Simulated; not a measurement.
# IrMn, a composed functional: a self-consistent calculation at fixed positions

Program: an electronic-structure code (development build), plane waves with its own PAW datasets. The cell is a known structure type with other elements put in, then strained and with its atoms displaced. It was generated, and needn't be a real material.

## Input

Lengths are in Å, energies in eV and positions fractional. Keys for the starting density, mixing and convergence are left out.

```yaml
crystal:
  lattice:
    - [2.987191, -0.027069, 0.00683]
    - [-0.027069, 3.04727, 0.040267]
    - [0.00683, 0.040267, 2.894613]
  atoms:
    - { symbol: Ir, position: [0.503164, 0.543911, 0.563721], spin: 1.0 }
    - { symbol: Mn, position: [0.941576, 0.956211, 0.024154], spin: -4.5 }
kpoints:
  mp_grid: { grid: [4, 4, 4], shift: [0, 0, 0] }
magnetization:
  spin_polarized: true
scf:
  occupations: { method: fermi_dirac, width: 0.0301 }
hamiltonian:
  pseudopotentials: { kind: paw }
  xc:
    exchange: hjs_pbesol
    correlation: pbesol
    exx: { coeff: 0.213, omega: 0.204 }
basis:
  ecutwfc: 420
```

## Result

The hybrid ran on the mesh above. Its free energy and density were then corrected to a 6×6×6 mesh, by adding the change that a PBEsol run showed between the two meshes.

- Free energy: -15705.3758 eV per cell, -7852.6879 eV per atom (its zero depends on the PAW datasets)
- Valence electrons: 32
- k-points at the start of the run: 36
- Spin: collinear
- Total spin moment of the cell: about -4.4 μB

Electrons near each atom are the smooth valence density's integral over a sphere (radii in Å: Ir 1.40, Mn 1.40). The spheres may overlap, only waves up to 11 Å⁻¹ are summed, and the values aren't ionic charges. The spin moments are the program's own, from other spheres that don't overlap.

| Atom | Electrons | Spin moment, μB |
|---|---|---|
| Ir 1 | 16.33 | -0.41 |
| Mn 2 | 15.10 | -3.44 |

Long-wave Fourier components of the smooth valence density, as its integral over the cell times exp(-iG·r), in electrons:

| h k l | d, Å | Re | Im |
|---|---|---|---|
| 0 1 0 | 3.046 | 0.36 | 5.65 |
| 1 0 0 | 2.987 | -0.27 | 3.95 |
| 0 0 1 | 2.894 | 1.19 | 2.22 |
| 1 -1 0 | 2.152 | 14.2 | 2.36 |
| 0 1 1 | 2.127 | 12.8 | -2.96 |
| 1 1 0 | 2.114 | 12.3 | 2.90 |
| 1 0 1 | 2.083 | 13.2 | -0.82 |
| 1 0 -1 | 2.073 | 12.3 | 6.07 |
| 0 1 -1 | 2.070 | 13.0 | 3.94 |
| 1 -1 -1 | 1.740 | 2.87 | -1.03 |
| 1 1 1 | 1.725 | 2.40 | 5.63 |
| 1 -1 1 | 1.714 | 2.23 | 0.21 |
| 1 1 -1 | 1.689 | 0.41 | 3.97 |
| 0 2 0 | 1.523 | 7.08 | 1.23 |

This state isn't known to be the ground state.
